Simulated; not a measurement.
# S2Pb2Ni3, r2SCAN with spin-orbit coupling: a self-consistent calculation at fixed positions

Program: an electronic-structure code (development build), plane waves with its own PAW datasets. The cell is a crystal's, with a point defect. It was generated, and needn't be a real material.

## Input

Lengths are in Å, energies in eV and positions fractional. Keys for the starting density, mixing and convergence are left out.

```yaml
crystal:
  lattice:
    - [2.825482, -1.626529, -4.612923]
    - [0.007925, 3.257258, -4.609551]
    - [2.821992, 1.633666, 4.608263]
  atoms:
    - { symbol: S, position: [0.985135, 0.000201, 0.00935] }
    - { symbol: Pb, position: [0.524082, 0.496189, 0.495504] }
    - { symbol: Ni, position: [0.527389, 0.984599, 0.504883], spin: 2, spin_axis: [0.49989, 0.28939, 0.81631] }
    - { symbol: Ni, position: [0.001381, 0.495266, 0.494552], spin: 2, spin_axis: [0.49989, 0.28939, 0.81631] }
    - { symbol: Ni, position: [0.021827, 0.986515, 0.488622], spin: 2, spin_axis: [0.49989, 0.28939, 0.81631] }
    - { symbol: Pb, position: [0.30199, 0.275913, 0.856523] }
    - { symbol: S, position: [0.710819, 0.671837, 0.112709] }
kpoints:
  mp_grid: { grid: [4, 4, 4], shift: [0.5, 0.0, 0.5] }
magnetization:
  noncollinear: true
  spin_orbit: true
scf:
  occupations: { method: fermi_dirac, width: 0.0439 }
hamiltonian:
  pseudopotentials: { kind: paw_fr }
  xc: r2scan
basis:
  ecutwfc: 500
```

## Result

- Free energy: -43115.0376 eV per cell, -6159.2911 eV per atom (its zero depends on the PAW datasets)
- Energy extrapolated to zero smearing: -43115.0190 eV per cell
- Valence electrons: 94
- k-points at the start of the run: 64
- Spin: spinor wavefunctions
- Total spin moment of the cell: about (0.2, 0.1, 0.3) μB

Electrons near each atom are the smooth valence density's integral over a sphere (radii in Å: S 1.32, Pb 1.40, Ni 1.38). The spheres may overlap, only waves up to 11 Å⁻¹ are summed, and the values aren't ionic charges. The spin moments are the program's own, under a smooth weight round each atom that overlaps its neighbours', so an atom can show some of a neighbour's spin and they needn't add up to the total.

| Atom | Electrons | Spin moment (x, y, z), μB |
|---|---|---|
| S 1 | 5.06 | 0.03, 0.01, 0.04 |
| Pb 2 | 12.11 | 0.00, 0.00, 0.00 |
| Ni 3 | 17.62 | 0.05, 0.03, 0.08 |
| Ni 4 | 17.65 | 0.04, 0.03, 0.08 |
| Ni 5 | 17.55 | 0.04, 0.03, 0.07 |
| Pb 6 | 12.35 | 0.00, 0.00, 0.00 |
| S 7 | 5.30 | 0.02, 0.01, 0.04 |

Long-wave Fourier components of the smooth valence density, as its integral over the cell times exp(-iG·r), in electrons:

| h k l | d, Å | Re | Im |
|---|---|---|---|
| 0 0 1 | 4.613 | -43.8 | 3.66 |
| 1 1 -1 | 4.610 | 7.45 | 9.35 |
| 1 0 0 | 4.608 | 5.46 | -3.40 |
| 0 1 0 | 4.607 | 5.86 | -4.40 |
| 1 1 0 | 3.998 | -13.2 | 1.08 |
| 1 0 -1 | 3.992 | -14.0 | -0.51 |
| 0 1 -1 | 3.987 | -13.6 | -5.28 |
| 0 1 1 | 2.825 | 1.50 | -4.61 |
| 2 1 -1 | 2.824 | 5.60 | 3.70 |
| 1 0 1 | 2.824 | 0.70 | -6.60 |
| 1 1 -2 | 2.823 | 1.65 | 0.58 |
| 1 2 -1 | 2.822 | 5.10 | 1.39 |
| 1 -1 0 | 2.819 | 5.18 | -1.59 |
| 1 1 1 | 2.411 | 1.09 | -2.47 |

This state isn't known to be the ground state.
